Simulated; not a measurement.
# CoSb, PBE +U: a self-consistent calculation at fixed positions

Program: an electronic-structure code (development build), plane waves with its own PAW datasets. The cell is a known structure type with other elements put in, at an estimated volume. It was generated, and needn't be a real material.

## Input

Lengths are in Å, energies in eV and positions fractional. Keys for the starting density, mixing and convergence are left out.

```yaml
crystal:
  lattice:
    - [0.0, 2.69707277, 2.69707277]
    - [2.69707277, 0.0, 2.69707277]
    - [2.69707277, 2.69707277, 0.0]
  atoms:
    - { symbol: Co, position: [0.0, 0.0, 0.0], spin: 3.0 }
    - { symbol: Sb, position: [0.5, 0.5, 0.5] }
kpoints:
  mp_grid: { grid: [6, 6, 6], shift: [0.0, 0.0, 0.0] }
magnetization:
  spin_polarized: true
scf:
  occupations: { method: gaussian, width: 0.0163 }
hamiltonian:
  pseudopotentials: { kind: paw }
  xc: pbe
  hubbard:
    sites: [{ species: Co, l: d, u_eff: 4.85 }]
    projectors: all-electron-ortho-atomic
basis:
  ecutwfc: 420
```

## Result

- Free energy: -11607.8242 eV per cell, -5803.9121 eV per atom (its zero depends on the PAW datasets)
- Energy extrapolated to zero smearing: -11607.8241 eV per cell
- Valence electrons: 32
- k-points at the start of the run: 112 (the crystal's symmetry wasn't imposed)
- Spin: collinear
- Total spin moment of the cell: about 1.5 μB

Electrons near each atom are the smooth valence density's integral over a sphere (radii in Å: Co 1.39, Sb 1.40). The spheres may overlap, only waves up to 11 Å⁻¹ are summed, and the values aren't ionic charges. The spin moments are the program's own, from other spheres that don't overlap.

| Atom | Electrons | Spin moment, μB |
|---|---|---|
| Co 1 | 16.50 | 1.76 |
| Sb 2 | 13.22 | -0.13 |

Eigenvalues of the Hubbard occupation matrices (spin up; spin down):

- Co 1 3d: 0.92 0.94 0.98 0.98 0.99; 0.03 0.14 0.88 0.97 0.97

Long-wave Fourier components of the smooth valence density, as the integral over the cell of the density times exp(-iG·r), in electrons:

| h k l | d, Å | Re | Im |
|---|---|---|---|
| 1 1 1 | 3.114 | 3.70 | 0.00 |
| 0 0 1 | 3.114 | 3.70 | 0.00 |
| 0 1 0 | 3.114 | 3.70 | 0.00 |
| 1 0 0 | 3.114 | 3.70 | 0.00 |
| 0 1 1 | 2.697 | 19.9 | 0.00 |
| 1 0 1 | 2.697 | 19.8 | 0.00 |
| 1 1 0 | 2.697 | 19.9 | 0.00 |
| 0 1 -1 | 1.907 | 14.8 | 0.00 |
| 1 0 -1 | 1.907 | 14.7 | 0.00 |
| 1 1 2 | 1.907 | 14.8 | 0.00 |
| 1 2 1 | 1.907 | 14.7 | 0.00 |
| 1 -1 0 | 1.907 | 14.8 | 0.00 |
| 2 1 1 | 1.907 | 14.8 | 0.00 |
| 2 2 1 | 1.626 | 3.44 | 0.00 |

This state isn't known to be the ground state.
